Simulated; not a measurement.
# La2S4KRb, PBE: a self-consistent calculation at fixed positions

Program: an electronic-structure code (development build), plane waves with its own PAW datasets. The cell is a crystal's, with a point defect. It was generated, and needn't be a real material.

## Input

Lengths are in Å, energies in eV and positions fractional. Keys for the starting density, mixing and convergence are left out.

```yaml
crystal:
  lattice:
    - [6.347681, 3.600521, -0.015153]
    - [-2.119962, 3.607568, 0.003813]
    - [-2.1348, 1.20179, 7.484923]
  atoms:
    - { symbol: La, position: [0.252914, 0.246388, 0.499583] }
    - { symbol: La, position: [0.753011, 0.746072, 0.507143] }
    - { symbol: S, position: [0.114458, 0.65776, 0.694485] }
    - { symbol: S, position: [0.624067, 0.140013, 0.710696] }
    - { symbol: S, position: [0.383848, 0.854099, 0.300185] }
    - { symbol: S, position: [0.876485, 0.356709, 0.295896] }
    - { symbol: K, position: [0.99671, 0.997664, 0.99163] }
    - { symbol: Rb, position: [0.499939, 0.500318, 0.004044] }
kpoints:
  mp_grid: { grid: [3, 5, 3], shift: [0.5, 0.0, 0.0] }
magnetization:
  spin_polarized: true
scf:
  occupations: { method: fermi_dirac }
hamiltonian:
  pseudopotentials: { kind: paw }
  xc: pbe
total_charge: 1
basis:
  ecutwfc: 420
```

## Result

- Free energy: -20934.2480 eV per cell, -2616.7810 eV per atom (its zero depends on the PAW datasets)
- Energy extrapolated to zero smearing: -20934.1216 eV per cell
- Valence electrons: 63
- k-points at the start of the run: 23
- Spin: collinear, with every site's spin moment under 0.01 μB

Electrons near each atom are the smooth valence density's integral over a sphere (radii in Å: La 1.40, S 1.32, K 1.40, Rb 1.40). The spheres may overlap, only waves up to 11 Å⁻¹ are summed, and the values aren't ionic charges.

| Atom | Electrons |
|---|---|
| La 1 | 8.16 |
| La 2 | 8.18 |
| S 3 | 5.32 |
| S 4 | 5.30 |
| S 5 | 5.30 |
| S 6 | 5.27 |
| K 7 | 7.82 |
| Rb 8 | 7.47 |

Long-wave Fourier components of the smooth valence density, as its integral over the cell times exp(-iG·r), in electrons:

| h k l | d, Å | Re | Im |
|---|---|---|---|
| 0 0 1 | 7.480 | -8.77 | 0.60 |
| 1 0 0 | 7.197 | 0.30 | 0.59 |
| 1 0 -1 | 5.674 | 0.59 | -0.32 |
| 1 0 1 | 4.807 | -0.25 | 1.15 |
| 0 1 1 | 4.031 | 0.27 | 0.56 |
| 0 1 0 | 4.027 | 0.92 | 0.42 |
| 0 0 2 | 3.740 | 10.2 | -0.05 |
| 1 -1 -1 | 3.608 | 2.42 | 0.14 |
| 2 0 0 | 3.599 | 1.57 | 0.63 |
| 1 0 -2 | 3.568 | 0.67 | -0.63 |
| 1 1 0 | 3.560 | 2.10 | 0.14 |
| 2 0 -1 | 3.474 | 7.63 | -0.17 |
| 1 -1 0 | 3.470 | 7.48 | -0.58 |
| 1 1 1 | 3.432 | 7.45 | 0.39 |

This state isn't known to be the ground state.
